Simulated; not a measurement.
# W2Cd2O8, PBE: a self-consistent calculation at fixed positions

Program: an electronic-structure code (development build), plane waves with its own PAW datasets. The cell matches entry 1001799 of the Crystallography Open Database, at 1.020 times its volume per atom.

## Input

Lengths are in Å, energies in eV and positions fractional. Keys for the starting density, mixing and convergence are left out.

```yaml
crystal:
  lattice:
    - [5.05937686, 0.0, 0.0]
    - [-0.1311351, 5.11004109, 0.0]
    - [0.0, 0.0, 5.9059618]
  atoms:
    - { symbol: W, position: [0.0, 0.25, 0.1784] }
    - { symbol: W, position: [0.0, 0.75, 0.8216] }
    - { symbol: Cd, position: [0.5, 0.75, 0.302] }
    - { symbol: Cd, position: [0.5, 0.25, 0.698] }
    - { symbol: O, position: [0.189, 0.454, 0.901] }
    - { symbol: O, position: [0.811, 0.046, 0.901] }
    - { symbol: O, position: [0.811, 0.546, 0.099] }
    - { symbol: O, position: [0.189, 0.954, 0.099] }
    - { symbol: O, position: [0.25, 0.393, 0.36] }
    - { symbol: O, position: [0.75, 0.107, 0.36] }
    - { symbol: O, position: [0.75, 0.607, 0.64] }
    - { symbol: O, position: [0.25, 0.893, 0.64] }
kpoints:
  mp_grid: { grid: [4, 4, 3], shift: [0.0, 0.5, 0.0] }
magnetization:
  spin_polarized: true
scf:
  occupations: { method: cold, width: 0.0356 }
hamiltonian:
  pseudopotentials: { kind: paw }
  xc: pbe
basis:
  ecutwfc: 420
```

## Result

- Free energy: -41820.4247 eV per cell, -3485.0354 eV per atom (its zero depends on the PAW datasets)
- Energy extrapolated to zero smearing: -41820.4247 eV per cell
- Valence electrons: 116
- k-points at the start of the run: 16
- Spin: collinear, with every site's spin moment under 0.01 μB

Electrons near each atom are the smooth valence density's integral over a sphere (radii in Å: W 1.40, Cd 1.40, O 0.95). The spheres may overlap, only waves up to 11 Å⁻¹ are summed, and the values aren't ionic charges.

| Atom | Electrons |
|---|---|
| W 1 | 13.71 |
| W 2 | 13.71 |
| Cd 3 | 18.66 |
| Cd 4 | 18.66 |
| O 5 | 5.80 |
| O 6 | 5.80 |
| O 7 | 5.80 |
| O 8 | 5.80 |
| O 9 | 5.76 |
| O 10 | 5.76 |
| O 11 | 5.76 |
| O 12 | 5.76 |

Long-wave Fourier components of the smooth valence density, as its integral over the cell times exp(-iG·r), in electrons:

| h k l | d, Å | Re | Im |
|---|---|---|---|
| 0 0 1 | 5.906 | 2.44 | 0.00 |
| 1 0 0 | 5.058 | -4.60 | 0.00 |
| 0 1 1 | 3.864 | 6.67 | 0.00 |
| 0 1 -1 | 3.864 | -6.67 | 0.00 |
| 1 0 1 | 3.842 | 23.7 | 0.00 |
| 1 0 -1 | 3.842 | 23.7 | 0.00 |
| 1 -1 1 | 3.100 | 39.6 | 0.00 |
| 1 -1 -1 | 3.100 | -39.6 | 0.00 |
| 1 1 1 | 3.042 | -36.0 | 0.00 |
| 1 1 -1 | 3.042 | 36.0 | 0.00 |
| 0 0 2 | 2.953 | -27.6 | 0.00 |
| 0 1 2 | 2.557 | -9.76 | 0.00 |
| 0 1 -2 | 2.557 | 9.76 | 0.00 |
| 0 2 0 | 2.555 | -18.7 | 0.00 |

This state isn't known to be the ground state.
